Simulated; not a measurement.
# In2Cd2, PBE: a self-consistent calculation at fixed positions

Program: an electronic-structure code (development build), plane waves with its own PAW datasets. The cell is a known structure type with other elements put in, at an estimated volume. It was generated, and needn't be a real material.

## Input

Lengths are in Å, energies in eV and positions fractional. Keys for the starting density, mixing and convergence are left out.

```yaml
crystal:
  lattice:
    - [4.212672, 0.0, 0.0]
    - [2.106336, -5.658284, 0.0]
    - [0.0, 0.0, -4.354573]
  atoms:
    - { symbol: In, position: [0.398, 0.204, 0.75] }
    - { symbol: In, position: [0.602, 0.796, 0.25] }
    - { symbol: Cd, position: [0.145, 0.71, 0.75] }
    - { symbol: Cd, position: [0.855, 0.29, 0.25] }
kpoints:
  mp_grid: { grid: [5, 3, 4], shift: [0.0, 0.0, 0.5] }
magnetization:
  spin_polarized: false
scf:
  occupations: { method: fermi_dirac }
  lower_state_search: "off"
hamiltonian:
  pseudopotentials: { kind: paw }
  xc: pbe
basis:
  ecutwfc: 420
```

## Result

- Free energy: -27704.1671 eV per cell, -6926.0418 eV per atom (its zero depends on the PAW datasets)
- Energy extrapolated to zero smearing: -27704.1299 eV per cell
- Valence electrons: 66
- k-points at the start of the run: 16
- Spin: not polarised

Electrons near each atom are the smooth valence density's integral over a sphere (radii in Å: In 1.40, Cd 1.40). The spheres may overlap, only waves up to 11 Å⁻¹ are summed, and the values aren't ionic charges.

| Atom | Electrons |
|---|---|
| In 1 | 11.42 |
| In 2 | 11.42 |
| Cd 3 | 18.69 |
| Cd 4 | 18.69 |

Long-wave Fourier components of the smooth valence density, as its integral over the cell times exp(-iG·r), in electrons:

| h k l | d, Å | Re | Im |
|---|---|---|---|
| 0 1 0 | 5.658 | -2.57 | 0.00 |
| 1 0 0 | 3.948 | 4.39 | 0.00 |
| 1 1 0 | 3.948 | 4.39 | 0.00 |
| 0 1 1 | 3.451 | -12.2 | 0.00 |
| 0 1 -1 | 3.451 | 12.2 | 0.00 |
| 1 0 1 | 2.925 | 29.6 | 0.00 |
| 1 0 -1 | 2.925 | -29.6 | 0.00 |
| 1 1 1 | 2.925 | -29.6 | 0.00 |
| 1 1 -1 | 2.925 | 29.6 | 0.00 |
| 0 2 0 | 2.829 | -34.5 | 0.00 |
| 1 2 0 | 2.810 | -18.7 | 0.00 |
| 1 -1 0 | 2.810 | -18.7 | 0.00 |
| 0 2 1 | 2.372 | 17.1 | 0.00 |
| 0 2 -1 | 2.372 | -17.1 | 0.00 |

This state isn't known to be the ground state.
